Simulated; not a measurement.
# Ag2Hg2As2S6, a composed functional: a self-consistent calculation at fixed positions

Program: an electronic-structure code (development build), plane waves with its own PAW datasets. The cell is a known structure type with other elements put in, at an estimated volume, with no exact symmetry. It was generated, and needn't be a real material.

## Input

Lengths are in Å, energies in eV and positions fractional. Keys for the starting density, mixing and convergence are left out.

```yaml
crystal:
  lattice:
    - [-7.68805993, -0.00792352, 0.03384232]
    - [-1.42304638, -5.62603577, 2.99337485]
    - [-1.41148078, 5.63212625, 3.01023647]
  atoms:
    - { symbol: Ag, position: [0.718333, 0.984734, 0.007454] }
    - { symbol: Ag, position: [0.240949, 0.978325, 0.961789] }
    - { symbol: Hg, position: [0.180964, 0.697351, 0.342577] }
    - { symbol: Hg, position: [0.706681, 0.33205, 0.673361] }
    - { symbol: As, position: [0.714052, 0.694925, 0.398244] }
    - { symbol: As, position: [0.22989, 0.374556, 0.625141] }
    - { symbol: S, position: [0.551664, 0.448001, 0.465418] }
    - { symbol: S, position: [0.098728, 0.404913, 0.395835] }
    - { symbol: S, position: [0.005149, 0.169104, 0.724923] }
    - { symbol: S, position: [0.523729, 0.77633, 0.199468] }
    - { symbol: S, position: [0.604886, 0.989662, 0.698482] }
    - { symbol: S, position: [0.069251, 0.760182, 0.027631] }
kpoints:
  mp_grid: { grid: [3, 4, 4], shift: [0.5, 0.5, 0.5] }
magnetization:
  spin_polarized: false
scf:
  occupations: { method: fermi_dirac }
  lower_state_search: "off"
hamiltonian:
  pseudopotentials: { kind: paw }
  xc: { exchange: { b88: 0.32, slater: 0.68 }, correlation: pbe }
basis:
  ecutwfc: 420
```

## Result

- Free energy: -56842.3699 eV per cell, -4736.8642 eV per atom (its zero depends on the PAW datasets)
- Energy extrapolated to zero smearing: -56842.3687 eV per cell
- Valence electrons: 144
- k-points at the start of the run: 24
- Spin: not polarised

Electrons near each atom are the smooth valence density's integral over a sphere (radii in Å: Ag 1.40, Hg 1.40, As 1.40, S 1.32). The spheres may overlap, only waves up to 11 Å⁻¹ are summed, and the values aren't ionic charges.

| Atom | Electrons |
|---|---|
| Ag 1 | 17.96 |
| Ag 2 | 18.04 |
| Hg 3 | 18.65 |
| Hg 4 | 18.71 |
| As 5 | 14.86 |
| As 6 | 14.20 |
| S 7 | 5.38 |
| S 8 | 5.61 |
| S 9 | 5.18 |
| S 10 | 5.20 |
| S 11 | 6.13 |
| S 12 | 5.36 |

Long-wave Fourier components of the smooth valence density, as the integral over the cell of the density times exp(-iG·r), in electrons:

| h k l | d, Å | Re | Im |
|---|---|---|---|
| 1 0 0 | 6.938 | -1.08 | 0.73 |
| 0 1 -1 | 5.629 | 8.45 | 3.00 |
| 0 0 1 | 5.295 | -8.37 | 5.28 |
| 1 0 1 | 5.286 | -8.09 | -5.18 |
| 1 1 0 | 5.285 | 5.06 | 6.26 |
| 0 1 0 | 5.282 | 5.15 | 9.46 |
| 1 1 -1 | 4.378 | -4.48 | -7.48 |
| 1 -1 1 | 4.364 | -2.46 | -2.68 |
| 1 0 -1 | 3.602 | 7.97 | 1.78 |
| 2 1 0 | 3.596 | 1.07 | 2.34 |
| 1 -1 0 | 3.594 | -9.48 | 2.17 |
| 2 0 1 | 3.593 | -5.30 | 2.82 |
| 2 0 0 | 3.469 | -54.9 | -43.6 |
| 1 1 1 | 3.320 | 6.71 | 2.43 |

This state isn't known to be the ground state.
